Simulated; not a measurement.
# TlSc3B, PBE with spin-orbit coupling: a self-consistent calculation at fixed positions

Program: an electronic-structure code (development build), plane waves with its own PAW datasets. The cell is strained, with displaced atoms. It was generated, and needn't be a real material.

## Input

Lengths are in Å, energies in eV and positions fractional. Keys for the starting density, mixing and convergence are left out.

```yaml
crystal:
  lattice:
    - [4.454911, 0.037826, 0.007257]
    - [0.037826, 4.372208, 0.003203]
    - [0.007257, 0.003203, 4.458789]
  atoms:
    - { symbol: Tl, position: [0.942051, 0.036086, 0.914919] }
    - { symbol: Sc, position: [0.041054, 0.534252, 0.420093] }
    - { symbol: Sc, position: [0.547513, 0.055786, 0.538153] }
    - { symbol: Sc, position: [0.49494, 0.463953, 0.011747] }
    - { symbol: B, position: [0.519596, 0.543648, 0.510431] }
kpoints:
  mp_grid: { grid: [4, 4, 4], shift: [0.5, 0.0, 0.5] }
magnetization:
  noncollinear: true
  spin_orbit: true
scf:
  occupations: { method: gaussian, width: 0.0146 }
hamiltonian:
  pseudopotentials: { kind: paw_fr }
  xc: pbe
basis:
  ecutwfc: 420
```

## Result

- Free energy: -18042.7390 eV per cell, -3608.5478 eV per atom (its zero depends on the PAW datasets)
- Energy extrapolated to zero smearing: -18042.7387 eV per cell
- Valence electrons: 49
- k-points at the start of the run: 32
- Spin: spinor wavefunctions, with every site's spin moment under 0.01 μB

Electrons near each atom are the smooth valence density's integral over a sphere (radii in Å: Tl 1.40, Sc 1.40, B 1.15). The spheres may overlap, only waves up to 11 Å⁻¹ are summed, and the values aren't ionic charges.

| Atom | Electrons |
|---|---|
| Tl 1 | 11.66 |
| Sc 2 | 9.81 |
| Sc 3 | 10.08 |
| Sc 4 | 9.90 |
| B 5 | 3.13 |

Long-wave Fourier components of the smooth valence density, as its integral over the cell times exp(-iG·r), in electrons:

| h k l | d, Å | Re | Im |
|---|---|---|---|
| 0 0 1 | 4.459 | -1.14 | 2.44 |
| 1 0 0 | 4.454 | -1.57 | 3.77 |
| 0 1 0 | 4.372 | -1.24 | -4.45 |
| 1 0 1 | 3.156 | -1.16 | 0.78 |
| 1 1 0 | 3.147 | 4.07 | 9.04 |
| 1 0 -1 | 3.146 | 4.15 | 2.12 |
| 0 1 1 | 3.124 | 2.82 | 6.18 |
| 0 1 -1 | 3.119 | -0.95 | -10.8 |
| 1 -1 0 | 3.094 | 0.94 | 2.92 |
| 1 1 1 | 2.575 | 17.7 | 0.88 |
| 1 1 -1 | 2.567 | 17.5 | -6.81 |
| 1 -1 1 | 2.543 | 16.7 | 4.86 |
| 1 -1 -1 | 2.540 | 19.7 | -1.78 |
| 0 0 2 | 2.229 | 14.2 | 5.04 |

This state isn't known to be the ground state.
